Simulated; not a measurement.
# Li8Y4, r2SCAN: a self-consistent calculation at fixed positions

Program: an electronic-structure code (development build), plane waves with its own PAW datasets. The cell is a known structure type with other elements put in, then strained and with its atoms displaced. It was generated, and needn't be a real material.

## Input

Lengths are in Å, energies in eV and positions fractional. Keys for the starting density, mixing and convergence are left out.

```yaml
crystal:
  lattice:
    - [6.275778, 0.051073, -0.014047]
    - [-3.093658, 5.422725, -0.002582]
    - [-0.022902, -0.018083, 10.196033]
  atoms:
    - { symbol: Li, position: [0.173447, 0.322852, 0.254677] }
    - { symbol: Li, position: [0.827998, 0.160493, 0.754055] }
    - { symbol: Li, position: [0.661288, 0.853934, 0.245209] }
    - { symbol: Li, position: [0.833703, 0.662599, 0.737765] }
    - { symbol: Li, position: [0.151096, 0.782703, 0.245774] }
    - { symbol: Li, position: [0.302702, 0.17113, 0.744992] }
    - { symbol: "Y", position: [0.344203, 0.655584, 0.057155] }
    - { symbol: "Y", position: [0.675425, 0.32266, 0.565218] }
    - { symbol: "Y", position: [0.335671, 0.674865, 0.43293] }
    - { symbol: "Y", position: [0.700141, 0.371257, 0.953569] }
    - { symbol: Li, position: [0.001411, 0.995226, 0.996406] }
    - { symbol: Li, position: [0.994506, 0.002681, 0.492333] }
kpoints:
  mp_grid: { grid: [4, 4, 2], shift: [0.5, 0.5, 0.0] }
magnetization:
  spin_polarized: false
scf:
  occupations: { method: fermi_dirac }
  lower_state_search: "off"
hamiltonian:
  pseudopotentials: { kind: paw }
  xc: r2scan
basis:
  ecutwfc: 500
```

## Result

- Free energy: -17071.6481 eV per cell, -1422.6373 eV per atom (its zero depends on the PAW datasets)
- Energy extrapolated to zero smearing: -17071.4534 eV per cell
- Valence electrons: 68
- k-points at the start of the run: 16
- Spin: not polarised

Electrons near each atom are the smooth valence density's integral over a sphere (radii in Å: Li 1.40, Y 1.40). The spheres may overlap, only waves up to 11 Å⁻¹ are summed, and the values aren't ionic charges.

| Atom | Electrons |
|---|---|
| Li 1 | 2.65 |
| Li 2 | 2.67 |
| Li 3 | 2.68 |
| Li 4 | 2.68 |
| Li 5 | 2.74 |
| Li 6 | 2.54 |
| Y 7 | 8.81 |
| Y 8 | 8.78 |
| Y 9 | 8.80 |
| Y 10 | 8.74 |
| Li 11 | 2.49 |
| Li 12 | 2.49 |

Long-wave Fourier components of the smooth valence density, as its integral over the cell times exp(-iG·r), in electrons:

| h k l | d, Å | Re | Im |
|---|---|---|---|
| 0 0 1 | 10.196 | 0.50 | -0.85 |
| 1 0 0 | 5.476 | -7.56 | 1.22 |
| 0 1 0 | 5.448 | -11.0 | 0.91 |
| 1 -1 0 | 5.400 | -9.42 | 1.49 |
| 0 0 2 | 5.098 | 13.6 | -0.94 |
| 1 0 -1 | 4.836 | 14.3 | -0.65 |
| 1 0 1 | 4.813 | -13.3 | 2.05 |
| 0 1 -1 | 4.812 | -16.3 | 0.62 |
| 0 1 1 | 4.798 | 10.9 | 1.17 |
| 1 -1 -1 | 4.776 | -12.2 | -0.76 |
| 1 -1 1 | 4.768 | 15.3 | 0.56 |
| 1 0 -2 | 3.742 | -7.90 | 0.34 |
| 0 1 -2 | 3.729 | -5.70 | -0.09 |
| 1 0 2 | 3.721 | -4.74 | 2.71 |

This state isn't known to be the ground state.
